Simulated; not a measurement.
# Ta2O9SrBa3, PBE: a self-consistent calculation at fixed positions

Program: an electronic-structure code (development build), plane waves with its own PAW datasets. The cell is strained, with displaced atoms. It was generated, and needn't be a real material.

## Input

Lengths are in Å, energies in eV and positions fractional. Keys for the starting density, mixing and convergence are left out.

```yaml
crystal:
  lattice:
    - [3.061401, 5.35687, 0.000517]
    - [-3.002493, 5.322859, 0.013189]
    - [-0.015909, 0.009935, 7.677258]
  atoms:
    - { symbol: Ta, position: [0.345701, 0.285136, 0.155258] }
    - { symbol: Ta, position: [0.660935, 0.663798, 0.839065] }
    - { symbol: O, position: [0.153069, 0.65996, 0.306043] }
    - { symbol: O, position: [0.190016, 0.196076, 0.346338] }
    - { symbol: O, position: [0.649167, 0.178467, 0.309936] }
    - { symbol: O, position: [0.800987, 0.377905, 0.605005] }
    - { symbol: O, position: [0.322063, 0.797972, 0.668442] }
    - { symbol: O, position: [0.852258, 0.792635, 0.657106] }
    - { symbol: Sr, position: [0.981615, 0.009794, 0.515263] }
    - { symbol: Ba, position: [0.944548, 0.024966, 0.038171] }
    - { symbol: O, position: [0.50706, 0.447208, 0.052171] }
    - { symbol: O, position: [0.035928, 0.498285, 0.030297] }
    - { symbol: O, position: [0.493689, 0.993817, 0.015647] }
    - { symbol: Ba, position: [0.311717, 0.366622, 0.688581] }
    - { symbol: Ba, position: [0.731077, 0.648362, 0.343431] }
kpoints:
  mp_grid: { grid: [4, 4, 3], shift: [0.0, 0.0, 0.0] }
magnetization:
  spin_polarized: false
scf:
  occupations: { method: fermi_dirac }
  lower_state_search: "off"
hamiltonian:
  pseudopotentials: { kind: paw }
  xc: pbe
basis:
  ecutwfc: 420
```

## Result

- Free energy: -46377.3800 eV per cell, -3091.8253 eV per atom (its zero depends on the PAW datasets)
- Energy extrapolated to zero smearing: -46377.3435 eV per cell
- Valence electrons: 120
- k-points at the start of the run: 26
- Spin: not polarised

Electrons near each atom are the smooth valence density's integral over a sphere (radii in Å: Ta 1.40, O 0.95, Sr 1.40, Ba 1.40). The spheres may overlap, only waves up to 11 Å⁻¹ are summed, and the values aren't ionic charges.

| Atom | Electrons |
|---|---|
| Ta 1 | 12.16 |
| Ta 2 | 10.65 |
| O 3 | 5.58 |
| O 4 | 5.66 |
| O 5 | 5.68 |
| O 6 | 5.63 |
| O 7 | 5.58 |
| O 8 | 5.61 |
| Sr 9 | 8.64 |
| Ba 10 | 7.40 |
| O 11 | 5.69 |
| O 12 | 5.68 |
| O 13 | 5.76 |
| Ba 14 | 7.34 |
| Ba 15 | 7.41 |

Long-wave Fourier components of the smooth valence density, as its integral over the cell times exp(-iG·r), in electrons:

| h k l | d, Å | Re | Im |
|---|---|---|---|
| 0 0 1 | 7.677 | 2.69 | -6.12 |
| 1 1 0 | 5.340 | -6.82 | 6.00 |
| 1 0 0 | 5.298 | -1.40 | 2.03 |
| 0 1 0 | 5.248 | -6.57 | -2.65 |
| 1 1 1 | 4.389 | 3.57 | 7.56 |
| 1 1 -1 | 4.378 | -24.1 | 1.41 |
| 1 0 -1 | 4.365 | -4.43 | -2.11 |
| 1 0 1 | 4.356 | -23.0 | -3.14 |
| 0 1 1 | 4.342 | -22.9 | -5.36 |
| 0 1 -1 | 4.322 | 11.9 | -0.84 |
| 0 0 2 | 3.839 | -0.91 | -10.9 |
| 1 1 2 | 3.121 | 16.0 | -9.56 |
| 1 1 -2 | 3.113 | -3.48 | 1.29 |
| 1 0 -2 | 3.112 | 15.0 | 5.15 |

This state isn't known to be the ground state.
